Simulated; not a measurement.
# HoAu, PBE: a self-consistent calculation at fixed positions

Program: an electronic-structure code (development build), plane waves with its own PAW datasets. The cell is a known structure type with other elements put in, then strained and with its atoms displaced. It was generated, and needn't be a real material.

## Input

Lengths are in Å, energies in eV and positions fractional. Keys for the starting density, mixing and convergence are left out.

```yaml
crystal:
  lattice:
    - [3.662631, 0.000376, 0.019534]
    - [0.000376, 3.644748, -0.001753]
    - [0.019534, -0.001753, 3.685921]
  atoms:
    - { symbol: Ho, position: [0.000808, 0.019662, 0.010168] }
    - { symbol: Au, position: [0.557148, 0.509125, 0.51797] }
kpoints:
  mp_grid: { grid: [5, 5, 5], shift: [0.5, 0.0, 0.5] }
magnetization:
  spin_polarized: false
scf:
  occupations: { method: fermi_dirac }
  lower_state_search: "off"
hamiltonian:
  pseudopotentials: { kind: paw }
  xc: pbe
basis:
  ecutwfc: 420
```

## Result

- Free energy: -24468.0405 eV per cell, -12234.0202 eV per atom (its zero depends on the PAW datasets)
- Energy extrapolated to zero smearing: -24467.6905 eV per cell
- Valence electrons: 40
- k-points at the start of the run: 63
- Spin: not polarised

Electrons near each atom are the smooth valence density's integral over a sphere (radii in Å: Ho 1.40, Au 1.40). The spheres may overlap, only waves up to 11 Å⁻¹ are summed, and the values aren't ionic charges.

| Atom | Electrons |
|---|---|
| Ho 1 | 18.92 |
| Au 2 | 17.84 |

Long-wave Fourier components of the smooth valence density, as its integral over the cell times exp(-iG·r), in electrons:

| h k l | d, Å | Re | Im |
|---|---|---|---|
| 0 0 1 | 3.686 | 1.68 | 0.57 |
| 1 0 0 | 3.663 | 2.51 | 4.75 |
| 0 1 0 | 3.645 | 1.55 | -1.11 |
| 1 0 1 | 2.612 | 21.3 | -5.48 |
| 0 1 -1 | 2.593 | 22.3 | -0.17 |
| 0 1 1 | 2.590 | 21.9 | -3.98 |
| 1 0 -1 | 2.584 | 21.9 | -1.74 |
| 1 1 0 | 2.584 | 21.3 | -5.63 |
| 1 -1 0 | 2.583 | 21.7 | -1.56 |
| 1 -1 1 | 2.124 | 3.14 | 3.65 |
| 1 1 1 | 2.123 | 3.36 | 1.93 |
| 1 1 -1 | 2.109 | 2.83 | 1.62 |
| 1 -1 -1 | 2.107 | 2.47 | 3.26 |
| 0 0 2 | 1.843 | 14.3 | -2.44 |

This state isn't known to be the ground state.
